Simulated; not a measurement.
# Ge4W2CaH3, r2SCAN: a self-consistent calculation at fixed positions

Program: an electronic-structure code (development build), plane waves with its own PAW datasets. The cell is a stack of two films. It was generated, and needn't be a real material.

## Input

Lengths are in Å, energies in eV and positions fractional. Keys for the starting density, mixing and convergence are left out.

```yaml
crystal:
  lattice:
    - [4.146238, -0.00188, 0.003814]
    - [-0.587307, 3.335737, -0.003888]
    - [0.009098, -0.009928, 9.873727]
  atoms:
    - { symbol: Ge, position: [0.746152, 0.668055, 0.189135] }
    - { symbol: Ge, position: [0.004532, 0.772873, 0.505265] }
    - { symbol: Ge, position: [0.205754, 0.354309, 0.285929] }
    - { symbol: Ge, position: [0.482737, 0.464484, 0.616747] }
    - { symbol: W, position: [0.335128, 0.892591, 0.030992] }
    - { symbol: W, position: [0.601531, 0.054861, 0.395959] }
    - { symbol: Ca, position: [0.925545, 0.688039, 0.768234] }
    - { symbol: H, position: [0.98692, 0.132988, 0.909375] }
    - { symbol: H, position: [0.463036, 0.181008, 0.7553] }
    - { symbol: H, position: [0.485534, 0.643179, 0.902966] }
kpoints:
  mp_grid: { grid: [5, 5, 2], shift: [0.5, 0.5, 0.0] }
magnetization:
  spin_polarized: false
scf:
  occupations: { method: fermi_dirac }
  lower_state_search: "off"
hamiltonian:
  pseudopotentials: { kind: paw }
  xc: r2scan
basis:
  ecutwfc: 500
```

## Result

- Free energy: -39867.8307 eV per cell, -3986.7831 eV per atom (its zero depends on the PAW datasets)
- Energy extrapolated to zero smearing: -39867.7421 eV per cell
- Valence electrons: 97
- k-points at the start of the run: 26
- Spin: not polarised

Electrons near each atom are the smooth valence density's integral over a sphere (radii in Å: Ge 1.40, W 1.40, Ca 1.40, H 0.66). The spheres may overlap, only waves up to 11 Å⁻¹ are summed, and the values aren't ionic charges.

| Atom | Electrons |
|---|---|
| Ge 1 | 13.25 |
| Ge 2 | 13.43 |
| Ge 3 | 13.34 |
| Ge 4 | 13.36 |
| W 5 | 12.22 |
| W 6 | 12.75 |
| Ca 7 | 8.81 |
| H 8 | 0.64 |
| H 9 | 0.65 |
| H 10 | 0.74 |

Long-wave Fourier components of the smooth valence density, as its integral over the cell times exp(-iG·r), in electrons:

| h k l | d, Å | Re | Im |
|---|---|---|---|
| 0 0 1 | 9.874 | -16.2 | -15.3 |
| 0 0 2 | 4.937 | -1.01 | -5.88 |
| 1 0 0 | 4.083 | -4.41 | -0.61 |
| 1 0 1 | 3.775 | -1.88 | -3.17 |
| 1 0 -1 | 3.771 | -1.31 | -5.12 |
| 0 1 0 | 3.336 | -7.67 | 16.2 |
| 0 0 3 | 3.291 | 0.39 | 4.47 |
| 0 1 -1 | 3.162 | 9.20 | 7.97 |
| 0 1 1 | 3.158 | 1.03 | 0.67 |
| 1 0 2 | 3.149 | -0.37 | 0.93 |
| 1 0 -2 | 3.144 | -5.35 | -13.4 |
| 1 -1 0 | 2.836 | 12.3 | -12.5 |
| 0 1 -2 | 2.766 | 6.74 | -4.72 |
| 0 1 2 | 2.761 | 26.8 | 22.1 |

This state isn't known to be the ground state.
